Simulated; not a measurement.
# BaGe2Fe2, a composed functional: a self-consistent calculation at fixed positions

Program: an electronic-structure code (development build), plane waves with its own PAW datasets. The cell is a known structure type with other elements put in, then strained and with its atoms displaced. It was generated, and needn't be a real material.

## Input

Lengths are in Å, energies in eV and positions fractional. Keys for the starting density, mixing and convergence are left out.

```yaml
crystal:
  lattice:
    - [-8.0e-05, 3.884859, -8.5e-05]
    - [3.882813, -8.0e-05, 0.000506]
    - [1.940535, 1.942529, -6.381169]
  atoms:
    - { symbol: Ba, position: [0.989496, 0.025532, 0.992131] }
    - { symbol: Ge, position: [0.395639, 0.340954, 0.306243] }
    - { symbol: Ge, position: [0.605016, 0.649198, 0.705872] }
    - { symbol: Fe, position: [0.729077, 0.250943, 0.485606] }
    - { symbol: Fe, position: [0.290403, 0.766017, 0.505082] }
kpoints:
  mp_grid: { grid: [5, 5, 3], shift: [0.5, 0.0, 0.0] }
magnetization:
  spin_polarized: false
scf:
  occupations: { method: fermi_dirac }
  lower_state_search: "off"
hamiltonian:
  pseudopotentials: { kind: paw }
  xc: { exchange: rpbe, correlation: vwn5 }
basis:
  ecutwfc: 420
```

## Result

- Free energy: -23722.6895 eV per cell, -4744.5379 eV per atom (its zero depends on the PAW datasets)
- Energy extrapolated to zero smearing: -23722.5772 eV per cell
- Valence electrons: 70
- k-points at the start of the run: 38
- Spin: not polarised

Electrons near each atom are the smooth valence density's integral over a sphere (radii in Å: Ba 1.40, Ge 1.40, Fe 1.40). The spheres may overlap, only waves up to 11 Å⁻¹ are summed, and the values aren't ionic charges.

| Atom | Electrons |
|---|---|
| Ba 1 | 7.48 |
| Ge 2 | 13.75 |
| Ge 3 | 13.56 |
| Fe 4 | 16.26 |
| Fe 5 | 16.24 |

Long-wave Fourier components of the smooth valence density, as its integral over the cell times exp(-iG·r), in electrons:

| h k l | d, Å | Re | Im |
|---|---|---|---|
| 0 0 1 | 6.381 | -29.8 | -0.18 |
| 1 0 1 | 3.716 | 3.96 | 0.64 |
| 1 0 0 | 3.716 | -17.4 | 0.67 |
| 0 1 0 | 3.715 | -6.39 | -1.21 |
| 0 1 1 | 3.714 | -11.3 | -0.38 |
| 0 0 2 | 3.191 | 11.0 | 3.02 |
| 1 0 2 | 2.869 | 14.9 | -0.96 |
| 1 0 -1 | 2.869 | 21.7 | 0.36 |
| 0 1 -1 | 2.868 | 21.5 | 0.59 |
| 0 1 2 | 2.868 | 24.8 | -0.99 |
| 1 -1 0 | 2.746 | -1.14 | 0.23 |
| 1 1 1 | 2.746 | 0.03 | 1.49 |
| 1 -1 1 | 2.523 | 12.2 | 1.80 |
| 1 1 0 | 2.523 | 21.3 | -2.53 |

This state isn't known to be the ground state.
